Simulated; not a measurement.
# Li2PbAg, a composed functional: a self-consistent calculation at fixed positions

Program: an electronic-structure code (development build), plane waves with its own PAW datasets. The cell is a crystal's, with a point defect. It was generated, and needn't be a real material.

## Input

Lengths are in Å, energies in eV and positions fractional. Keys for the starting density, mixing and convergence are left out.

```yaml
crystal:
  lattice:
    - [0.00555, 3.349441, 3.277433]
    - [3.492279, -0.098455, 3.381438]
    - [3.291512, 3.252678, 0.102313]
  atoms:
    - { symbol: Li, position: [0.741134, 0.766203, 0.74274] }
    - { symbol: Li, position: [0.231926, 0.257424, 0.234328] }
    - { symbol: Pb, position: [0.026673, 0.960618, 0.026879] }
    - { symbol: Ag, position: [0.474369, 0.500486, 0.521066] }
kpoints:
  mp_grid: { grid: [5, 5, 5], shift: [0.5, 0.0, 0.0] }
magnetization:
  spin_polarized: false
scf:
  occupations: { method: fermi_dirac, width: 0.0966 }
  lower_state_search: "off"
hamiltonian:
  pseudopotentials: { kind: paw }
  xc: { exchange: { rpbe: 0.81, b88: 0.19 }, correlation: lyp }
basis:
  ecutwfc: 420
```

## Result

- Free energy: -19920.5896 eV per cell, -4980.1474 eV per atom (its zero depends on the PAW datasets)
- Energy extrapolated to zero smearing: -19920.5720 eV per cell
- Valence electrons: 39
- k-points at the start of the run: 63
- Spin: not polarised

Electrons near each atom are the smooth valence density's integral over a sphere (radii in Å: Li 1.40, Pb 1.40, Ag 1.40). The spheres may overlap, only waves up to 11 Å⁻¹ are summed, and the values aren't ionic charges.

| Atom | Electrons |
|---|---|
| Li 1 | 2.78 |
| Li 2 | 2.75 |
| Pb 3 | 12.12 |
| Ag 4 | 18.02 |

Long-wave Fourier components of the smooth valence density, as the integral over the cell of the density times exp(-iG·r), in electrons:

| h k l | d, Å | Re | Im |
|---|---|---|---|
| 0 1 0 | 4.007 | -5.51 | 2.39 |
| 1 1 1 | 3.857 | -5.73 | -1.24 |
| 1 0 0 | 3.844 | -5.14 | -3.90 |
| 0 0 1 | 3.701 | -5.23 | 0.40 |
| 0 1 1 | 3.380 | 18.0 | -1.20 |
| 1 0 1 | 3.346 | 17.6 | -2.99 |
| 1 1 0 | 3.274 | 17.5 | 2.74 |
| 1 -1 0 | 2.450 | 19.0 | -0.08 |
| 1 2 1 | 2.428 | 19.4 | 1.16 |
| 2 1 1 | 2.342 | 18.4 | 1.03 |
| 0 1 -1 | 2.337 | 18.1 | 3.03 |
| 1 1 2 | 2.312 | 18.2 | -1.93 |
| 1 0 -1 | 2.282 | 17.8 | 2.89 |
| 0 2 1 | 2.100 | -4.72 | 2.72 |

This state isn't known to be the ground state.
